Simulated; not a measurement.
# C2Cl2O4Pb2, PBE: a self-consistent calculation at fixed positions

Program: an electronic-structure code (development build), plane waves with its own PAW datasets. The cell is strained, with displaced atoms. It was generated, and needn't be a real material.

## Input

Lengths are in Å, energies in eV and positions fractional. Keys for the starting density, mixing and convergence are left out.

```yaml
crystal:
  lattice:
    - [2.857734, 2.882547, -0.025321]
    - [2.881899, -2.907, -0.054563]
    - [0.956126, -0.050262, -9.25947]
  atoms:
    - { symbol: C, position: [0.653755, 0.365733, 0.509388] }
    - { symbol: C, position: [0.355222, 0.638838, 0.501679] }
    - { symbol: Cl, position: [0.247962, 0.259785, 0.887606] }
    - { symbol: Cl, position: [0.742787, 0.718375, 0.124786] }
    - { symbol: O, position: [0.779861, 0.349598, 0.612104] }
    - { symbol: O, position: [0.672739, 0.228992, 0.391161] }
    - { symbol: O, position: [0.201739, 0.671852, 0.394734] }
    - { symbol: O, position: [0.343201, 0.791085, 0.597741] }
    - { symbol: Pb, position: [0.768332, 0.770861, 0.776694] }
    - { symbol: Pb, position: [0.220734, 0.202929, 0.223165] }
kpoints:
  mp_grid: { grid: [5, 5, 2], shift: [0.0, 0.5, 0.0] }
magnetization:
  spin_polarized: false
scf:
  occupations: { method: fermi_dirac }
  lower_state_search: "off"
hamiltonian:
  pseudopotentials: { kind: paw }
  xc: pbe
basis:
  ecutwfc: 420
```

## Result

- Free energy: -28743.2231 eV per cell, -2874.3223 eV per atom (its zero depends on the PAW datasets)
- Energy extrapolated to zero smearing: -28743.2231 eV per cell
- Valence electrons: 74
- k-points at the start of the run: 26
- Spin: not polarised

Electrons near each atom are the smooth valence density's integral over a sphere (radii in Å: C 1.06, Cl 1.28, O 0.95, Pb 1.40). The spheres may overlap, only waves up to 11 Å⁻¹ are summed, and the values aren't ionic charges.

| Atom | Electrons |
|---|---|
| C 1 | 6.15 |
| C 2 | 6.35 |
| Cl 3 | 6.21 |
| Cl 4 | 6.22 |
| O 5 | 6.23 |
| O 6 | 5.94 |
| O 7 | 6.05 |
| O 8 | 6.20 |
| Pb 9 | 11.78 |
| Pb 10 | 11.77 |

Long-wave Fourier components of the smooth valence density, as its integral over the cell times exp(-iG·r), in electrons:

| h k l | d, Å | Re | Im |
|---|---|---|---|
| 0 0 1 | 9.245 | -11.8 | -0.32 |
| 0 0 2 | 4.622 | -7.54 | -0.33 |
| 0 1 0 | 4.077 | -4.31 | 0.55 |
| 1 0 0 | 4.047 | -3.35 | 0.55 |
| 0 1 1 | 3.861 | -6.01 | -2.03 |
| 1 0 1 | 3.815 | -6.74 | -1.25 |
| 0 1 -1 | 3.612 | 17.0 | 0.38 |
| 1 0 -1 | 3.608 | 17.5 | 0.67 |
| 0 1 2 | 3.204 | -3.27 | 0.54 |
| 1 0 2 | 3.166 | -2.05 | -0.39 |
| 0 0 3 | 3.082 | -8.62 | 0.98 |
| 1 0 -2 | 2.937 | -8.50 | -2.30 |
| 0 1 -2 | 2.929 | -8.91 | -0.08 |
| 1 -1 0 | 2.895 | 3.92 | -2.06 |

This state isn't known to be the ground state.
